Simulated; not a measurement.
# CdI2, PBEsol: a self-consistent calculation at fixed positions

Program: an electronic-structure code (development build), plane waves with its own PAW datasets. The cell is strained, with displaced atoms. It was generated, and needn't be a real material.

## Input

Lengths are in Å, energies in eV and positions fractional. Keys for the starting density, mixing and convergence are left out.

```yaml
crystal:
  lattice:
    - [2.243371, 3.774272, 0.053282]
    - [-2.17851, 3.736824, 0.026375]
    - [0.043486, 0.074327, 7.146976]
  atoms:
    - { symbol: Cd, position: [0.997919, 0.930419, 0.015017] }
    - { symbol: I, position: [0.267764, 0.28927, 0.240921] }
    - { symbol: I, position: [0.644629, 0.655156, 0.758306] }
kpoints:
  mp_grid: { grid: [5, 5, 3], shift: [0.5, 0.5, 0.0] }
magnetization:
  spin_polarized: false
scf:
  occupations: { method: cold, width: 0.0156 }
  lower_state_search: "off"
hamiltonian:
  pseudopotentials: { kind: paw }
  xc: pbesol
basis:
  ecutwfc: 420
```

## Result

- Free energy: -23050.2009 eV per cell, -7683.4003 eV per atom (its zero depends on the PAW datasets)
- Energy extrapolated to zero smearing: -23050.2009 eV per cell
- Valence electrons: 54
- k-points at the start of the run: 38
- Spin: not polarised

Electrons near each atom are the smooth valence density's integral over a sphere (radii in Å: Cd 1.40, I 1.40). The spheres may overlap, only waves up to 11 Å⁻¹ are summed, and the values aren't ionic charges.

| Atom | Electrons |
|---|---|
| Cd 1 | 18.53 |
| I 2 | 15.07 |
| I 3 | 15.04 |

Long-wave Fourier components of the smooth valence density, as its integral over the cell times exp(-iG·r), in electrons:

| h k l | d, Å | Re | Im |
|---|---|---|---|
| 0 0 1 | 7.145 | 19.9 | -1.67 |
| 1 0 0 | 3.838 | 6.55 | -2.27 |
| 0 1 0 | 3.782 | 4.15 | 4.75 |
| 1 1 0 | 3.755 | -1.21 | -0.58 |
| 0 0 2 | 3.573 | -8.36 | -2.90 |
| 1 0 1 | 3.411 | -5.94 | -7.01 |
| 1 1 1 | 3.353 | 27.0 | 11.6 |
| 1 0 -1 | 3.352 | 33.4 | 6.92 |
| 0 1 1 | 3.343 | -6.80 | 1.21 |
| 0 1 -1 | 3.342 | 31.6 | 10.6 |
| 1 1 -1 | 3.296 | -2.82 | 0.18 |
| 1 0 2 | 2.643 | 16.7 | -0.81 |
| 1 1 2 | 2.616 | 24.0 | 9.09 |
| 0 1 2 | 2.598 | 16.9 | 3.92 |

This state isn't known to be the ground state.
